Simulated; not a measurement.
# Eu4Au2Sn6, PBE: a self-consistent calculation at fixed positions

Program: an electronic-structure code (development build), plane waves with its own PAW datasets. The cell is a known structure type with other elements put in, then strained and with its atoms displaced. It was generated, and needn't be a real material.

## Input

Lengths are in Å, energies in eV and positions fractional. Keys for the starting density, mixing and convergence are left out.

```yaml
crystal:
  lattice:
    - [-4.628685, 7.902645, 0.063133]
    - [4.538941, -0.013558, 4.730192]
    - [4.498622, 7.827549, 0.016042]
  atoms:
    - { symbol: Eu, position: [0.254838, 0.50546, 0.750918] }
    - { symbol: Eu, position: [0.738943, 0.492828, 0.256063] }
    - { symbol: Eu, position: [0.304157, 0.583134, 0.177452] }
    - { symbol: Eu, position: [0.75402, 0.49424, 0.807014] }
    - { symbol: Au, position: [0.673951, 0.009803, 0.691876] }
    - { symbol: Au, position: [0.34188, 0.02294, 0.363591] }
    - { symbol: Sn, position: [0.163687, 0.96922, 0.175454] }
    - { symbol: Sn, position: [0.812181, 0.993782, 0.824413] }
    - { symbol: Sn, position: [0.879569, 0.094383, 0.305793] }
    - { symbol: Sn, position: [0.160756, 0.971151, 0.720636] }
    - { symbol: Sn, position: [0.669859, 0.953235, 0.232802] }
    - { symbol: Sn, position: [0.351109, 0.00545, 0.83869] }
kpoints:
  mp_grid: { grid: [3, 4, 3], shift: [0.5, 0.0, 0.0] }
magnetization:
  spin_polarized: false
scf:
  occupations: { method: fermi_dirac, width: 0.0292 }
  lower_state_search: "off"
hamiltonian:
  pseudopotentials: { kind: paw }
  xc: pbe
basis:
  ecutwfc: 420
```

## Result

- Free energy: -97482.4343 eV per cell, -8123.5362 eV per atom (its zero depends on the PAW datasets)
- Energy extrapolated to zero smearing: -97482.2912 eV per cell
- Valence electrons: 190
- k-points at the start of the run: 19
- Spin: not polarised

Electrons near each atom are the smooth valence density's integral over a sphere (radii in Å: Eu 1.40, Au 1.40, Sn 1.40). The spheres may overlap, only waves up to 11 Å⁻¹ are summed, and the values aren't ionic charges.

| Atom | Electrons |
|---|---|
| Eu 1 | 14.70 |
| Eu 2 | 14.71 |
| Eu 3 | 14.75 |
| Eu 4 | 14.66 |
| Au 5 | 18.35 |
| Au 6 | 17.84 |
| Sn 7 | 12.42 |
| Sn 8 | 12.84 |
| Sn 9 | 12.57 |
| Sn 10 | 12.53 |
| Sn 11 | 12.54 |
| Sn 12 | 12.69 |

Long-wave Fourier components of the smooth valence density, as its integral over the cell times exp(-iG·r), in electrons:

| h k l | d, Å | Re | Im |
|---|---|---|---|
| 1 0 1 | 7.864 | -0.93 | -1.02 |
| 1 0 0 | 6.141 | -9.79 | 1.34 |
| 0 0 1 | 6.059 | 6.10 | 2.23 |
| 1 -1 0 | 6.057 | -12.0 | 0.98 |
| 0 1 1 | 6.036 | -12.2 | 10.3 |
| 0 1 0 | 4.753 | 43.6 | 3.97 |
| 1 -1 -1 | 4.563 | 9.48 | 2.55 |
| 2 0 1 | 4.147 | 4.10 | -9.97 |
| 2 -1 1 | 4.103 | 20.5 | 0.47 |
| 1 1 1 | 4.086 | -10.6 | -10.2 |
| 1 1 2 | 4.083 | 13.2 | -18.5 |
| 1 0 2 | 4.072 | -9.15 | -15.5 |
| 1 -1 1 | 4.050 | -0.80 | -1.29 |
| 2 -1 0 | 3.975 | -3.22 | 0.82 |

This state isn't known to be the ground state.
